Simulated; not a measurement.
# Cu8Ba2S6, PBE: a self-consistent calculation at fixed positions

Program: an electronic-structure code (development build), plane waves with its own PAW datasets. The cell is a slab in vacuum. It was generated, and needn't be a real material.

## Input

Lengths are in Å, energies in eV and positions fractional. Keys for the starting density, mixing and convergence are left out.

```yaml
crystal:
  lattice:
    - [7.133304, 0.0, 0.0]
    - [1.072217, 3.752455, 0.0]
    - [0.0, 0.0, 23.13547436]
  atoms:
    - { symbol: Cu, position: [0.793569, 0.106671, 0.36837255] }
    - { symbol: Cu, position: [0.246202, 0.944173, 0.59729211] }
    - { symbol: Cu, position: [0.2244, 0.892797, 0.34429955] }
    - { symbol: Cu, position: [0.809745, 0.129625, 0.56704985] }
    - { symbol: Ba, position: [0.532463, 0.286646, 0.69648392] }
    - { symbol: Ba, position: [0.509573, 0.75715, 0.46969891] }
    - { symbol: S, position: [0.884813, 0.068167, 0.47231058] }
    - { symbol: S, position: [0.173167, 0.990368, 0.69542962] }
    - { symbol: S, position: [0.69675, 0.654955, 0.33559365] }
    - { symbol: S, position: [0.326749, 0.369744, 0.55695057] }
    - { symbol: S, position: [0.317384, 0.342709, 0.38743713] }
    - { symbol: S, position: [0.722496, 0.684662, 0.61178557] }
    - { symbol: Cu, position: [0.996792, 0.501966, 0.30351608] }
    - { symbol: Cu, position: [0.01677, 0.515476, 0.52337584] }
    - { symbol: Cu, position: [0.007668, 0.504152, 0.4156134] }
    - { symbol: Cu, position: [0.039983, 0.505541, 0.63719267] }
kpoints:
  mp_grid: { grid: [3, 5, 1], shift: [0.0, 0.5, 0.0] }
magnetization:
  spin_polarized: false
scf:
  occupations: { method: fermi_dirac }
hamiltonian:
  pseudopotentials: { kind: paw }
  xc: pbe
basis:
  ecutwfc: 420
```

## Result

- Free energy: -70320.1506 eV per cell, -4395.0094 eV per atom (its zero depends on the PAW datasets)
- Energy extrapolated to zero smearing: -70320.1025 eV per cell
- Valence electrons: 208
- k-points at the start of the run: 8
- Spin: not polarised

Electrons near each atom are the smooth valence density's integral over a sphere (radii in Å: Cu 1.40, Ba 1.40, S 1.32). The spheres may overlap, only waves up to 11 Å⁻¹ are summed, and the values aren't ionic charges.

| Atom | Electrons |
|---|---|
| Cu 1 | 18.78 |
| Cu 2 | 18.90 |
| Cu 3 | 18.50 |
| Cu 4 | 18.81 |
| Ba 5 | 7.39 |
| Ba 6 | 7.44 |
| S 7 | 5.51 |
| S 8 | 5.32 |
| S 9 | 5.46 |
| S 10 | 5.57 |
| S 11 | 5.47 |
| S 12 | 5.48 |
| Cu 13 | 18.41 |
| Cu 14 | 18.72 |
| Cu 15 | 18.71 |
| Cu 16 | 18.62 |

Long-wave Fourier components of the smooth valence density, as its integral over the cell times exp(-iG·r), in electrons:

| h k l | d, Å | Re | Im |
|---|---|---|---|
| 0 0 1 | 23.136 | -148 | -12.4 |
| 0 0 2 | 11.568 | 25.4 | 5.62 |
| 0 0 3 | 7.712 | 54.4 | 19.1 |
| 1 0 0 | 6.859 | 69.5 | -7.12 |
| 1 0 1 | 6.576 | -42.1 | -13.7 |
| 1 0 -1 | 6.576 | -58.5 | 17.2 |
| 1 0 2 | 5.900 | 0.61 | 15.6 |
| 1 0 -2 | 5.900 | 21.2 | 1.61 |
| 0 0 4 | 5.784 | -52.4 | -39.3 |
| 1 0 3 | 5.125 | 21.5 | 0.61 |
| 1 0 -3 | 5.125 | 8.74 | -27.4 |
| 0 0 5 | 4.627 | 14.0 | 34.8 |
| 1 0 4 | 4.422 | -13.9 | -9.40 |
| 1 0 -4 | 4.422 | -13.6 | 26.9 |

This state isn't known to be the ground state.
